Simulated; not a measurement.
# Na2N4P2, LDA: a self-consistent calculation at fixed positions

Program: an electronic-structure code (development build), plane waves with its own PAW datasets. The cell is disordered. It was generated, and needn't be a real material.

## Input

Lengths are in Å, energies in eV and positions fractional. Keys for the starting density, mixing and convergence are left out.

```yaml
crystal:
  lattice:
    - [5.162303, 0.123092, -0.442359]
    - [0.56516, 3.906577, 0.186904]
    - [0.033495, 0.733827, 4.630719]
  atoms:
    - { symbol: Na, position: [0.375962, 0.005799, 0.604446] }
    - { symbol: Na, position: [0.91229, 0.449926, 0.217225] }
    - { symbol: "N", position: [0.289879, 0.560223, 0.985665] }
    - { symbol: "N", position: [0.470136, 0.532847, 0.325025] }
    - { symbol: "N", position: [0.61721, 0.423422, 0.734625] }
    - { symbol: "N", position: [0.21366, 0.974242, 0.12613] }
    - { symbol: P, position: [0.585229, 0.044205, 0.114838] }
    - { symbol: P, position: [0.955416, 0.725622, 0.673634] }
kpoints:
  mp_grid: { grid: [4, 5, 4], shift: [0.5, 0.5, 0.0] }
magnetization:
  spin_polarized: false
scf:
  occupations: { method: cold, width: 0.0723 }
  lower_state_search: "off"
hamiltonian:
  pseudopotentials: { kind: paw }
  xc: lda
basis:
  ecutwfc: 420
```

## Result

- Free energy: -5868.9860 eV per cell, -733.6232 eV per atom (its zero depends on the PAW datasets)
- Energy extrapolated to zero smearing: -5868.9861 eV per cell
- Valence electrons: 48
- k-points at the start of the run: 40
- Spin: not polarised

Electrons near each atom are the smooth valence density's integral over a sphere (radii in Å: Na 1.40, N 1.02, P 1.39). The spheres may overlap, only waves up to 11 Å⁻¹ are summed, and the values aren't ionic charges.

| Atom | Electrons |
|---|---|
| Na 1 | 8.78 |
| Na 2 | 8.73 |
| N 3 | 4.58 |
| N 4 | 4.54 |
| N 5 | 4.48 |
| N 6 | 4.53 |
| P 7 | 4.54 |
| P 8 | 4.19 |

Long-wave Fourier components of the smooth valence density, as the integral over the cell of the density times exp(-iG·r), in electrons:

| h k l | d, Å | Re | Im |
|---|---|---|---|
| 1 0 0 | 5.083 | -6.00 | -4.94 |
| 0 0 1 | 4.564 | 1.09 | -4.19 |
| 0 1 0 | 3.806 | -4.52 | 0.34 |
| 1 0 -1 | 3.598 | 2.84 | 5.30 |
| 1 1 0 | 3.352 | -1.50 | -7.96 |
| 0 1 1 | 3.297 | -5.67 | 6.20 |
| 1 0 1 | 3.224 | 6.15 | -6.66 |
| 1 1 1 | 2.870 | -0.88 | 4.08 |
| 1 -1 0 | 2.812 | -8.13 | -8.99 |
| 1 -1 -1 | 2.674 | -4.15 | 2.11 |
| 0 1 -1 | 2.652 | -3.33 | -6.20 |
| 1 1 -1 | 2.560 | 6.97 | 1.93 |
| 2 0 0 | 2.542 | 2.14 | 9.56 |
| 2 0 -1 | 2.332 | -7.35 | -1.57 |

This state isn't known to be the ground state.
